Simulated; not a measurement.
# TmK3O8V2, a composed functional: a self-consistent calculation at fixed positions

Program: an electronic-structure code (development build), plane waves with its own PAW datasets. The cell is strained, with displaced atoms. It was generated, and needn't be a real material.

## Input

Lengths are in Å, energies in eV and positions fractional. Keys for the starting density, mixing and convergence are left out.

```yaml
crystal:
  lattice:
    - [6.15663011, -0.11721291, -0.22433152]
    - [-3.17982441, 5.35609796, 0.00613154]
    - [-0.29010391, -0.15833566, 7.71905334]
  atoms:
    - { symbol: Tm, position: [0.97495183, 0.98729065, 0.50841451] }
    - { symbol: K, position: [0.64810501, 0.30219824, 0.69296698] }
    - { symbol: K, position: [0.33859805, 0.67987843, 0.29075739] }
    - { symbol: O, position: [0.66457476, 0.33106456, 0.03802089] }
    - { symbol: O, position: [0.34136603, 0.67483034, 0.96628283] }
    - { symbol: O, position: [0.15731206, 0.81049705, 0.68268979] }
    - { symbol: O, position: [0.183668, 0.34811382, 0.67055868] }
    - { symbol: O, position: [0.63168747, 0.81790019, 0.67068051] }
    - { symbol: O, position: [0.82830291, 0.16547759, 0.33390466] }
    - { symbol: O, position: [0.35230897, 0.18281922, 0.33069382] }
    - { symbol: O, position: [0.83399946, 0.65033403, 0.32791524] }
    - { symbol: V, position: [0.6888001, 0.33822654, 0.25424582] }
    - { symbol: V, position: [0.32223596, 0.6644628, 0.74153183] }
    - { symbol: K, position: [0.97904879, 0.00027717, 0.01489074] }
kpoints:
  mp_grid: { grid: [4, 4, 3], shift: [0.0, 0.5, 0.5] }
magnetization:
  spin_polarized: false
scf:
  occupations: { method: methfessel_paxton, width: 0.09 }
  lower_state_search: "off"
hamiltonian:
  pseudopotentials: { kind: paw }
  xc:
    exchange: { pbe: { weight: 1.0, kappa: 0.868, mu: 0.1255 } }
    correlation: pbe
basis:
  ecutwfc: 420
```

## Result

- Free energy: -27581.7697 eV per cell, -1970.1264 eV per atom (its zero depends on the PAW datasets)
- Energy extrapolated to zero smearing: -27581.7620 eV per cell
- Valence electrons: 124
- k-points at the start of the run: 24
- Spin: not polarised

Electrons near each atom are the smooth valence density's integral over a sphere (radii in Å: Tm 1.40, K 1.40, O 0.95, V 1.40). The spheres may overlap, only waves up to 11 Å⁻¹ are summed, and the values aren't ionic charges.

| Atom | Electrons |
|---|---|
| Tm 1 | 20.92 |
| K 2 | 7.84 |
| K 3 | 7.84 |
| O 4 | 5.65 |
| O 5 | 5.60 |
| O 6 | 5.68 |
| O 7 | 5.67 |
| O 8 | 5.67 |
| O 9 | 5.68 |
| O 10 | 5.54 |
| O 11 | 5.69 |
| V 12 | 14.24 |
| V 13 | 14.47 |
| K 14 | 7.78 |

Long-wave Fourier components of the smooth valence density, as its integral over the cell times exp(-iG·r), in electrons:

| h k l | d, Å | Re | Im |
|---|---|---|---|
| 0 0 1 | 7.698 | -24.1 | 0.22 |
| 1 -1 0 | 5.407 | 4.82 | 3.06 |
| 0 1 0 | 5.291 | 7.92 | 1.76 |
| 1 0 0 | 5.220 | 7.33 | 3.61 |
| 1 -1 -1 | 4.520 | 0.52 | -1.23 |
| 1 0 -1 | 4.502 | -35.8 | -1.48 |
| 0 1 -1 | 4.450 | 0.86 | -1.36 |
| 1 -1 1 | 4.335 | -33.5 | -0.23 |
| 0 1 1 | 4.276 | -33.4 | 0.37 |
| 1 0 1 | 4.160 | 2.87 | -3.19 |
| 0 0 2 | 3.849 | -13.0 | -4.12 |
| 1 0 -2 | 3.232 | 26.3 | 5.47 |
| 1 -1 -2 | 3.204 | 29.5 | 3.82 |
| 0 1 -2 | 3.178 | 28.2 | 1.56 |

This state isn't known to be the ground state.
